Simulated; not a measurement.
# TiP, PBE: a self-consistent calculation at fixed positions

Program: an electronic-structure code (development build), plane waves with its own PAW datasets. The cell is a known structure type with other elements put in, then strained and with its atoms displaced. It was generated, and needn't be a real material.

## Input

Lengths are in Å, energies in eV and positions fractional. Keys for the starting density, mixing and convergence are left out.

```yaml
crystal:
  lattice:
    - [-0.100059, 2.450306, 2.649384]
    - [2.431888, -0.033323, 2.582648]
    - [2.422373, 2.374056, -0.023809]
  atoms:
    - { symbol: Ti, position: [0.00111, 0.022037, 0.992896] }
    - { symbol: P, position: [0.517553, 0.480957, 0.486829] }
kpoints:
  mp_grid: { grid: [6, 6, 6], shift: [0.5, 0.0, 0.0] }
magnetization:
  spin_polarized: false
scf:
  occupations: { method: fermi_dirac }
  lower_state_search: "off"
hamiltonian:
  pseudopotentials: { kind: paw }
  xc: pbe
basis:
  ecutwfc: 420
```

## Result

- Free energy: -3257.4330 eV per cell, -1628.7165 eV per atom (its zero depends on the PAW datasets)
- Energy extrapolated to zero smearing: -3257.4094 eV per cell
- Valence electrons: 17
- k-points at the start of the run: 108
- Spin: not polarised

Electrons near each atom are the smooth valence density's integral over a sphere (radii in Å: Ti 1.40, P 1.39). The spheres may overlap, only waves up to 11 Å⁻¹ are summed, and the values aren't ionic charges.

| Atom | Electrons |
|---|---|
| Ti 1 | 11.08 |
| P 2 | 4.87 |

Long-wave Fourier components of the smooth valence density, as its integral over the cell times exp(-iG·r), in electrons:

| h k l | d, Å | Re | Im |
|---|---|---|---|
| 1 0 0 | 2.989 | 5.46 | 0.17 |
| 0 1 0 | 2.889 | 5.33 | -1.21 |
| 0 0 1 | 2.866 | 5.37 | 0.17 |
| 1 1 1 | 2.832 | 5.32 | -0.87 |
| 1 1 0 | 2.626 | 7.74 | -0.94 |
| 0 1 1 | 2.474 | 7.07 | -0.36 |
| 1 0 1 | 2.427 | 6.90 | 0.20 |
| 1 0 -1 | 1.833 | 4.38 | -0.25 |
| 2 1 1 | 1.797 | 4.19 | -0.45 |
| 1 -1 0 | 1.772 | 4.00 | 0.51 |
| 1 2 1 | 1.770 | 4.00 | -0.94 |
| 0 1 -1 | 1.768 | 4.02 | -0.73 |
| 1 1 2 | 1.695 | 3.70 | -0.21 |
| 2 1 0 | 1.593 | 3.54 | -0.50 |

This state isn't known to be the ground state.
